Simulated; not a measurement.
# Mn4Au4Sb4, r2SCAN +U: a self-consistent calculation at fixed positions

Program: an electronic-structure code (development build), plane waves with its own PAW datasets. The cell is strained, with displaced atoms. It was generated, and needn't be a real material.

## Input

Lengths are in Å, energies in eV and positions fractional. Keys for the starting density, mixing and convergence are left out.

```yaml
crystal:
  lattice:
    - [-3.309819, 3.111319, 6.229787]
    - [2.972238, -3.002324, 6.006499]
    - [3.250216, 3.166009, -0.057146]
  atoms:
    - { symbol: Mn, position: [0.24276, 0.267679, 0.982814] }
    - { symbol: Mn, position: [0.258533, 0.760617, 0.52863] }
    - { symbol: Mn, position: [0.759515, 0.236726, 0.495989] }
    - { symbol: Mn, position: [0.751953, 0.753346, 0.001125] }
    - { symbol: Au, position: [0.13275, 0.117199, 0.47204] }
    - { symbol: Au, position: [0.11758, 0.626417, 0.974969] }
    - { symbol: Au, position: [0.622564, 0.141479, 0.006319] }
    - { symbol: Au, position: [0.610238, 0.643874, 0.526314] }
    - { symbol: Sb, position: [0.019652, 0.947295, 0.962131] }
    - { symbol: Sb, position: [0.9813, 0.512334, 0.503745] }
    - { symbol: Sb, position: [0.492539, 0.999225, 0.510075] }
    - { symbol: Sb, position: [0.502766, 0.516767, 0.013345] }
kpoints:
  mp_grid: { grid: [3, 3, 4], shift: [0.0, 0.5, 0.0] }
magnetization:
  spin_polarized: false
scf:
  occupations: { method: fermi_dirac }
  lower_state_search: "off"
hamiltonian:
  pseudopotentials: { kind: paw }
  xc: r2scan
  hubbard:
    projectors: all-electron-ortho-atomic
    sites: [{ species: Mn, l: d, u: 4.66, j: 0.62 }]
basis:
  ecutwfc: 500
```

## Result

- Free energy: -94244.6161 eV per cell, -7853.7180 eV per atom (its zero depends on the PAW datasets)
- Energy extrapolated to zero smearing: -94244.5436 eV per cell
- Valence electrons: 196
- k-points at the start of the run: 19
- Spin: not polarised

Electrons near each atom are the smooth valence density's integral over a sphere (radii in Å: Mn 1.40, Au 1.40, Sb 1.40). The spheres may overlap, only waves up to 11 Å⁻¹ are summed, and the values aren't ionic charges.

| Atom | Electrons |
|---|---|
| Mn 1 | 14.18 |
| Mn 2 | 14.39 |
| Mn 3 | 14.14 |
| Mn 4 | 14.27 |
| Au 5 | 18.10 |
| Au 6 | 18.44 |
| Au 7 | 18.07 |
| Au 8 | 18.26 |
| Sb 9 | 13.46 |
| Sb 10 | 13.21 |
| Sb 11 | 13.29 |
| Sb 12 | 13.22 |

Eigenvalues of the Hubbard occupation matrices (for one spin):

- Mn 1 3d: 0.05 0.05 0.93 0.95 0.96
- Mn 2 3d: 0.06 0.07 0.91 0.94 0.95
- Mn 3 3d: 0.03 0.05 0.94 0.95 0.95
- Mn 4 3d: 0.06 0.08 0.93 0.94 0.95

Long-wave Fourier components of the smooth valence density, as its integral over the cell times exp(-iG·r), in electrons:

| h k l | d, Å | Re | Im |
|---|---|---|---|
| 1 0 0 | 7.294 | -0.59 | -1.82 |
| 0 1 0 | 6.952 | 1.15 | 7.75 |
| 1 1 0 | 6.111 | -0.01 | -0.15 |
| 0 0 1 | 4.535 | 0.04 | 7.61 |
| 1 -1 0 | 4.377 | -1.29 | -3.94 |
| 1 0 -1 | 3.915 | -0.87 | -1.52 |
| 0 1 1 | 3.809 | -13.4 | -0.19 |
| 1 0 1 | 3.790 | 4.53 | 1.41 |
| 0 1 -1 | 3.787 | 1.14 | 2.76 |
| 2 1 0 | 3.767 | -4.45 | 4.45 |
| 1 1 -1 | 3.686 | -2.35 | 56.8 |
| 2 0 0 | 3.647 | -2.89 | -51.5 |
| 1 2 0 | 3.624 | 7.31 | 2.07 |
| 1 1 1 | 3.599 | -6.70 | 58.1 |

A later search on this cell and these settings reached a state 2.3 meV per atom lower, so the state above isn't the ground state.
